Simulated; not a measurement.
# F2Se6P2, PBE: a self-consistent calculation at fixed positions

Program: an electronic-structure code (development build), plane waves with its own PAW datasets. The cell is a known structure type with other elements put in, then strained and with its atoms displaced. It was generated, and needn't be a real material.

## Input

Lengths are in Å, energies in eV and positions fractional. Keys for the starting density, mixing and convergence are left out.

```yaml
crystal:
  lattice:
    - [6.240309, -0.075195, 0.038436]
    - [-3.185276, 5.278027, 0.056862]
    - [0.083814, -3.401277, 6.802014]
  atoms:
    - { symbol: F, position: [0.153257, 0.312485, 0.506771] }
    - { symbol: F, position: [0.829547, 0.654622, 0.487447] }
    - { symbol: Se, position: [0.416706, 0.161421, 0.25658] }
    - { symbol: Se, position: [0.07954, 0.49189, 0.24879] }
    - { symbol: Se, position: [0.742782, 0.83546, 0.247777] }
    - { symbol: Se, position: [0.621559, 0.842641, 0.759076] }
    - { symbol: Se, position: [0.898414, 0.505719, 0.755073] }
    - { symbol: Se, position: [0.264164, 0.175015, 0.743694] }
    - { symbol: P, position: [0.463794, 0.922527, 0.343553] }
    - { symbol: P, position: [0.567851, 0.110296, 0.665288] }
kpoints:
  mp_grid: { grid: [4, 4, 3], shift: [0.0, 0.0, 0.5] }
magnetization:
  spin_polarized: false
scf:
  occupations: { method: fermi_dirac }
  lower_state_search: "off"
hamiltonian:
  pseudopotentials: { kind: paw }
  xc: pbe
basis:
  ecutwfc: 420
```

## Result

- Free energy: -35935.2236 eV per cell, -3593.5224 eV per atom (its zero depends on the PAW datasets)
- Energy extrapolated to zero smearing: -35935.0378 eV per cell
- Valence electrons: 120
- k-points at the start of the run: 26
- Spin: not polarised

Electrons near each atom are the smooth valence density's integral over a sphere (radii in Å: F 0.96, Se 1.40, P 1.39). The spheres may overlap, only waves up to 11 Å⁻¹ are summed, and the values aren't ionic charges.

| Atom | Electrons |
|---|---|
| F 1 | 6.55 |
| F 2 | 6.55 |
| Se 3 | 15.12 |
| Se 4 | 14.72 |
| Se 5 | 14.90 |
| Se 6 | 14.82 |
| Se 7 | 15.02 |
| Se 8 | 14.85 |
| P 9 | 5.55 |
| P 10 | 5.43 |

Long-wave Fourier components of the smooth valence density, as its integral over the cell times exp(-iG·r), in electrons:

| h k l | d, Å | Re | Im |
|---|---|---|---|
| 0 0 1 | 6.850 | -17.2 | -0.15 |
| 1 -1 0 | 5.245 | 2.45 | -1.69 |
| 1 0 0 | 5.166 | -0.27 | 5.29 |
| 0 1 -1 | 5.042 | -0.98 | 3.27 |
| 1 -1 1 | 4.786 | 0.40 | 5.56 |
| 0 1 0 | 4.721 | -0.18 | -2.00 |
| 1 0 -1 | 4.665 | 1.56 | 0.75 |
| 1 0 1 | 3.737 | -7.56 | 1.42 |
| 1 -1 -1 | 3.735 | -7.46 | -1.82 |
| 0 1 -2 | 3.617 | -3.38 | 0.31 |
| 0 0 2 | 3.425 | -60.0 | 2.13 |
| 0 1 1 | 3.279 | 5.49 | 1.66 |
| 1 -1 2 | 3.269 | 5.36 | -0.17 |
| 1 0 -2 | 3.210 | 9.55 | -2.19 |

This state isn't known to be the ground state.
